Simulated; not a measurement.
# MnRu3, PBE: a self-consistent calculation at fixed positions

Program: an electronic-structure code (development build), plane waves with its own PAW datasets. The cell is a known structure type with other elements put in, then strained and with its atoms displaced. It was generated, and needn't be a real material.

## Input

Lengths are in Å, energies in eV and positions fractional. Keys for the starting density, mixing and convergence are left out.

```yaml
crystal:
  lattice:
    - [3.815335, -0.024006, -0.031019]
    - [-0.024006, 3.903308, 0.019395]
    - [-0.031019, 0.019395, 3.897857]
  atoms:
    - { symbol: Mn, position: [0.010426, 0.026057, 0.005159] }
    - { symbol: Ru, position: [0.98652, 0.460937, 0.481629] }
    - { symbol: Ru, position: [0.510725, 0.907413, 0.470352] }
    - { symbol: Ru, position: [0.432324, 0.493219, 0.031273] }
kpoints:
  mp_grid: { grid: [5, 5, 5], shift: [0.0, 0.0, 0.5] }
magnetization:
  spin_polarized: false
scf:
  occupations: { method: fermi_dirac }
  lower_state_search: "off"
hamiltonian:
  pseudopotentials: { kind: paw }
  xc: pbe
basis:
  ecutwfc: 420
```

## Result

- Free energy: -21533.4748 eV per cell, -5383.3687 eV per atom (its zero depends on the PAW datasets)
- Energy extrapolated to zero smearing: -21533.3885 eV per cell
- Valence electrons: 63
- k-points at the start of the run: 63
- Spin: not polarised

Electrons near each atom are the smooth valence density's integral over a sphere (radii in Å: Mn 1.40, Ru 1.40). The spheres may overlap, only waves up to 11 Å⁻¹ are summed, and the values aren't ionic charges.

| Atom | Electrons |
|---|---|
| Mn 1 | 14.72 |
| Ru 2 | 15.30 |
| Ru 3 | 15.29 |
| Ru 4 | 15.37 |

Long-wave Fourier components of the smooth valence density, as its integral over the cell times exp(-iG·r), in electrons:

| h k l | d, Å | Re | Im |
|---|---|---|---|
| 0 1 0 | 3.903 | -1.50 | 1.14 |
| 0 0 1 | 3.897 | 0.26 | -6.21 |
| 1 0 0 | 3.815 | 1.26 | -3.80 |
| 0 1 1 | 2.771 | 2.81 | -3.63 |
| 1 0 -1 | 2.748 | 2.34 | -7.45 |
| 1 -1 0 | 2.745 | 2.19 | 11.1 |
| 0 1 -1 | 2.744 | 1.77 | -5.67 |
| 1 1 0 | 2.711 | 1.42 | -5.42 |
| 1 0 1 | 2.705 | 1.30 | -3.64 |
| 1 -1 -1 | 2.264 | 25.4 | -2.14 |
| 1 1 -1 | 2.231 | 26.5 | 6.19 |
| 1 -1 1 | 2.225 | 27.7 | -1.53 |
| 1 1 1 | 2.221 | 25.6 | 6.92 |
| 0 2 0 | 1.952 | 19.3 | 5.75 |

This state isn't known to be the ground state.
